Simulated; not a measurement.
# LiZnP, PBE: a self-consistent calculation at fixed positions

Program: an electronic-structure code (development build), plane waves with its own PAW datasets. The cell is strained, with displaced atoms. It was generated, and needn't be a real material.

## Input

Lengths are in Å, energies in eV and positions fractional. Keys for the starting density, mixing and convergence are left out.

```yaml
crystal:
  lattice:
    - [-0.033052, 2.845673, 2.816308]
    - [2.852762, -0.017624, 2.80088]
    - [2.851846, 2.829329, -0.016709]
  atoms:
    - { symbol: Li, position: [0.689294, 0.785288, 0.762486] }
    - { symbol: Zn, position: [0.260782, 0.298775, 0.18985] }
    - { symbol: P, position: [0.110082, 0.013409, 0.932229] }
kpoints:
  mp_grid: { grid: [5, 6, 6], shift: [0.0, 0.0, 0.5] }
magnetization:
  spin_polarized: false
scf:
  occupations: { method: fermi_dirac }
  lower_state_search: "off"
hamiltonian:
  pseudopotentials: { kind: paw }
  xc: pbe
basis:
  ecutwfc: 420
```

## Result

- Free energy: -4280.1661 eV per cell, -1426.7220 eV per atom (its zero depends on the PAW datasets)
- Energy extrapolated to zero smearing: -4280.1661 eV per cell
- Valence electrons: 20
- k-points at the start of the run: 90
- Spin: not polarised

Electrons near each atom are the smooth valence density's integral over a sphere (radii in Å: Li 1.40, Zn 1.40, P 1.39). The spheres may overlap, only waves up to 11 Å⁻¹ are summed, and the values aren't ionic charges.

| Atom | Electrons |
|---|---|
| Li 1 | 3.39 |
| Zn 2 | 11.42 |
| P 3 | 4.79 |

Long-wave Fourier components of the smooth valence density, as the integral over the cell of the density times exp(-iG·r), in electrons:

| h k l | d, Å | Re | Im |
|---|---|---|---|
| 1 0 0 | 3.308 | 0.31 | -8.47 |
| 0 1 0 | 3.285 | 0.00 | -6.68 |
| 0 0 1 | 3.284 | 5.44 | -5.32 |
| 1 1 1 | 3.258 | 2.20 | 6.07 |
| 0 1 1 | 2.869 | -8.35 | 0.55 |
| 1 0 1 | 2.846 | -7.94 | -3.51 |
| 1 1 0 | 2.817 | -8.22 | 1.53 |
| 1 -1 0 | 2.033 | 7.71 | 2.19 |
| 1 0 -1 | 2.021 | 7.24 | -2.38 |
| 1 1 2 | 2.009 | 7.74 | 2.42 |
| 0 1 -1 | 2.003 | 6.69 | -4.40 |
| 2 1 1 | 2.002 | 7.78 | 0.04 |
| 1 2 1 | 1.999 | 7.81 | -2.22 |
| 1 -1 -1 | 1.737 | 1.52 | 4.56 |

This state isn't known to be the ground state.
